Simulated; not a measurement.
# S6Gd2Si2Au2, PBE: a self-consistent calculation at fixed positions

Program: an electronic-structure code (development build), plane waves with its own PAW datasets. The cell is a known structure type with other elements put in, then strained and with its atoms displaced. It was generated, and needn't be a real material.

## Input

Lengths are in Å, energies in eV and positions fractional. Keys for the starting density, mixing and convergence are left out.

```yaml
crystal:
  lattice:
    - [3.730565, -0.0223, -0.041098]
    - [1.902439, -6.302436, -0.022067]
    - [0.103983, -0.002306, -9.407101]
  atoms:
    - { symbol: S, position: [0.305538, 0.291523, 0.948305] }
    - { symbol: S, position: [0.606799, 0.716421, 0.393671] }
    - { symbol: S, position: [0.646729, 0.719079, 0.042902] }
    - { symbol: S, position: [0.357896, 0.273211, 0.542222] }
    - { symbol: Gd, position: [0.044263, 0.99619, 0.012203] }
    - { symbol: Gd, position: [0.989123, 0.993114, 0.501003] }
    - { symbol: Si, position: [0.737951, 0.525256, 0.770966] }
    - { symbol: Si, position: [0.267779, 0.498889, 0.238066] }
    - { symbol: S, position: [0.077792, 0.829202, 0.731716] }
    - { symbol: S, position: [0.940423, 0.149008, 0.240893] }
    - { symbol: Au, position: [0.419231, 0.115859, 0.725149] }
    - { symbol: Au, position: [0.549443, 0.91136, 0.224374] }
kpoints:
  mp_grid: { grid: [5, 3, 2], shift: [0.0, 0.0, 0.0] }
magnetization:
  spin_polarized: false
scf:
  occupations: { method: fermi_dirac }
  lower_state_search: "off"
hamiltonian:
  pseudopotentials: { kind: paw }
  xc: pbe
basis:
  ecutwfc: 420
```

## Result

- Free energy: -51633.2981 eV per cell, -4302.7748 eV per atom (its zero depends on the PAW datasets)
- Energy extrapolated to zero smearing: -51632.5383 eV per cell
- Valence electrons: 118
- k-points at the start of the run: 16
- Spin: not polarised

Electrons near each atom are the smooth valence density's integral over a sphere (radii in Å: S 1.32, Gd 1.40, Si 1.40, Au 1.40). The spheres may overlap, only waves up to 11 Å⁻¹ are summed, and the values aren't ionic charges.

| Atom | Electrons |
|---|---|
| S 1 | 5.45 |
| S 2 | 5.91 |
| S 3 | 5.82 |
| S 4 | 6.01 |
| Gd 5 | 16.40 |
| Gd 6 | 16.26 |
| Si 7 | 2.66 |
| Si 8 | 2.66 |
| S 9 | 5.50 |
| S 10 | 5.71 |
| Au 11 | 18.47 |
| Au 12 | 18.87 |

Long-wave Fourier components of the smooth valence density, as its integral over the cell times exp(-iG·r), in electrons:

| h k l | d, Å | Re | Im |
|---|---|---|---|
| 0 0 1 | 9.405 | 1.32 | -2.88 |
| 0 1 0 | 6.291 | 53.4 | -0.50 |
| 0 1 1 | 5.230 | 16.4 | 0.28 |
| 0 1 -1 | 5.228 | -18.1 | 5.98 |
| 0 0 2 | 4.703 | -2.00 | -10.8 |
| 0 1 2 | 3.767 | -0.08 | -10.2 |
| 0 1 -2 | 3.766 | 2.80 | 10.7 |
| 1 1 0 | 3.587 | -5.29 | -3.18 |
| 1 0 0 | 3.564 | -2.71 | -6.27 |
| 1 1 1 | 3.376 | -12.3 | -7.25 |
| 1 0 1 | 3.357 | 13.4 | -0.46 |
| 1 1 -1 | 3.328 | 8.64 | -4.90 |
| 1 0 -1 | 3.310 | -13.0 | -2.81 |
| 0 2 0 | 3.146 | 17.9 | -0.38 |

This state isn't known to be the ground state.
